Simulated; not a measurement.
# Ga12Nb2, r2SCAN: a self-consistent calculation at fixed positions

Program: an electronic-structure code (development build), plane waves with its own PAW datasets. The cell is a known structure type with other elements put in, at an estimated volume. It was generated, and needn't be a real material.

## Input

Lengths are in Å, energies in eV and positions fractional. Keys for the starting density, mixing and convergence are left out.

```yaml
crystal:
  lattice:
    - [5.82871, 0.0, 0.0]
    - [0.0, 5.82871, 0.0]
    - [0.0, 0.0, 7.471774]
  atoms:
    - { symbol: Ga, position: [0.0, 0.0, 0.167] }
    - { symbol: Ga, position: [0.0, 0.0, 0.833] }
    - { symbol: Ga, position: [0.5, 0.5, 0.833] }
    - { symbol: Ga, position: [0.5, 0.5, 0.167] }
    - { symbol: Ga, position: [0.187, 0.687, 0.35] }
    - { symbol: Ga, position: [0.313, 0.187, 0.35] }
    - { symbol: Ga, position: [0.813, 0.313, 0.35] }
    - { symbol: Ga, position: [0.687, 0.813, 0.35] }
    - { symbol: Ga, position: [0.187, 0.313, 0.65] }
    - { symbol: Ga, position: [0.313, 0.813, 0.65] }
    - { symbol: Ga, position: [0.813, 0.687, 0.65] }
    - { symbol: Ga, position: [0.687, 0.187, 0.65] }
    - { symbol: Nb, position: [0.0, 0.5, 0.0] }
    - { symbol: Nb, position: [0.5, 0.0, 0.0] }
kpoints:
  mp_grid: { grid: [3, 3, 3], shift: [0.5, 0.5, 0.0] }
magnetization:
  spin_polarized: false
scf:
  occupations: { method: fermi_dirac, width: 0.1242 }
  lower_state_search: "off"
hamiltonian:
  pseudopotentials: { kind: paw }
  xc: r2scan
basis:
  ecutwfc: 500
```

## Result

- Free energy: -54607.8343 eV per cell, -3900.5596 eV per atom (its zero depends on the PAW datasets)
- Energy extrapolated to zero smearing: -54607.5906 eV per cell
- Valence electrons: 182
- k-points at the start of the run: 6
- Spin: not polarised

Electrons near each atom are the smooth valence density's integral over a sphere (radii in Å: Ga 1.40, Nb 1.40). The spheres may overlap, only waves up to 11 Å⁻¹ are summed, and the values aren't ionic charges.

| Atom | Electrons |
|---|---|
| Ga 1 | 12.29 |
| Ga 2 | 12.29 |
| Ga 3 | 12.29 |
| Ga 4 | 12.29 |
| Ga 5 | 12.12 |
| Ga 6 | 12.12 |
| Ga 7 | 12.12 |
| Ga 8 | 12.12 |
| Ga 9 | 12.12 |
| Ga 10 | 12.12 |
| Ga 11 | 12.12 |
| Ga 12 | 12.12 |
| Nb 13 | 11.01 |
| Nb 14 | 11.01 |

Long-wave Fourier components of the smooth valence density, as its integral over the cell times exp(-iG·r), in electrons:

| h k l | d, Å | Re | Im |
|---|---|---|---|
| 0 0 1 | 7.472 | -9.77 | 0.00 |
| 1 1 0 | 4.122 | 11.8 | 0.00 |
| 1 -1 0 | 4.122 | 11.8 | 0.00 |
| 0 0 2 | 3.736 | -28.9 | 0.00 |
| 1 1 1 | 3.609 | 10.7 | 0.00 |
| 1 1 -1 | 3.609 | 10.7 | 0.00 |
| 1 -1 1 | 3.609 | 10.7 | 0.00 |
| 1 -1 -1 | 3.609 | 10.7 | 0.00 |
| 0 2 0 | 2.914 | -1.46 | 0.00 |
| 2 0 0 | 2.914 | -1.46 | 0.00 |
| 1 1 2 | 2.768 | -26.4 | 0.00 |
| 1 1 -2 | 2.768 | -26.4 | 0.00 |
| 1 -1 2 | 2.768 | -26.4 | 0.00 |
| 1 -1 -2 | 2.768 | -26.4 | 0.00 |

This state isn't known to be the ground state.
